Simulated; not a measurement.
# Ru2BaB2, PBEsol +U with spin-orbit coupling: a self-consistent calculation at fixed positions

Program: an electronic-structure code (development build), plane waves with its own PAW datasets. The cell is a known structure type with other elements put in, then strained and with its atoms displaced. It was generated, and needn't be a real material.

## Input

Lengths are in Å, energies in eV and positions fractional. Keys for the starting density, mixing and convergence are left out.

```yaml
crystal:
  lattice:
    - [-0.026516, 4.097999, -0.018363]
    - [3.923558, -0.026516, 0.127787]
    - [1.764919, 2.062126, -5.772533]
  atoms:
    - { symbol: Ru, position: [0.744223, 0.256505, 0.456104] }
    - { symbol: Ru, position: [0.207262, 0.739174, 0.516617] }
    - { symbol: Ba, position: [0.989776, 0.024909, 0.025433] }
    - { symbol: B, position: [0.320239, 0.299385, 0.340587] }
    - { symbol: B, position: [0.654079, 0.647676, 0.68887] }
kpoints:
  mp_grid: { grid: [5, 5, 3], shift: [0.5, 0.5, 0.0] }
magnetization:
  noncollinear: true
  spin_orbit: true
scf:
  occupations: { method: gaussian, width: 0.0245 }
hamiltonian:
  pseudopotentials: { kind: paw_fr }
  xc: pbesol
  hubbard:
    projectors: all-electron-ortho-atomic
    sites: [{ species: Ru, l: d, u: 7.99, j: 0.55 }]
basis:
  ecutwfc: 420
```

## Result

- Free energy: -17794.6869 eV per cell, -3558.9374 eV per atom (its zero depends on the PAW datasets)
- Energy extrapolated to zero smearing: -17794.6868 eV per cell
- Valence electrons: 48
- k-points at the start of the run: 38
- Spin: spinor wavefunctions, with every site's spin moment under 0.01 μB

Electrons near each atom are the smooth valence density's integral over a sphere (radii in Å: Ru 1.40, Ba 1.40, B 1.15). The spheres may overlap, only waves up to 11 Å⁻¹ are summed, and the values aren't ionic charges.

| Atom | Electrons |
|---|---|
| Ru 1 | 15.39 |
| Ru 2 | 15.27 |
| Ba 3 | 7.39 |
| B 4 | 2.79 |
| B 5 | 2.49 |

Eigenvalues of the Hubbard occupation matrices (spin and orbital together):

- Ru 1 4d: 0.52 0.52 0.70 0.70 0.82 0.82 0.84 0.84 0.90 0.90
- Ru 2 4d: 0.21 0.21 0.78 0.78 0.84 0.84 0.88 0.88 0.92 0.92

Long-wave Fourier components of the smooth valence density, as its integral over the cell times exp(-iG·r), in electrons:

| h k l | d, Å | Re | Im |
|---|---|---|---|
| 0 0 1 | 5.818 | -22.4 | -3.32 |
| 1 0 1 | 3.875 | 4.77 | -0.12 |
| 1 0 0 | 3.855 | 5.89 | 0.68 |
| 0 1 0 | 3.787 | 1.92 | -1.11 |
| 0 1 1 | 3.643 | -0.66 | -1.82 |
| 0 0 2 | 2.909 | 18.6 | 2.36 |
| 1 -1 0 | 2.850 | -12.9 | -2.11 |
| 0 1 -1 | 2.849 | 9.81 | 0.32 |
| 1 0 2 | 2.829 | 0.70 | -2.52 |
| 1 1 1 | 2.814 | -12.5 | -4.98 |
| 1 0 -1 | 2.805 | -0.30 | 0.66 |
| 0 1 2 | 2.672 | 9.85 | -0.22 |
| 1 -1 1 | 2.614 | 17.9 | 4.09 |
| 1 1 0 | 2.574 | 17.5 | 2.20 |

A later search on this cell and these settings reached a lower state, so the state above isn't the ground state.
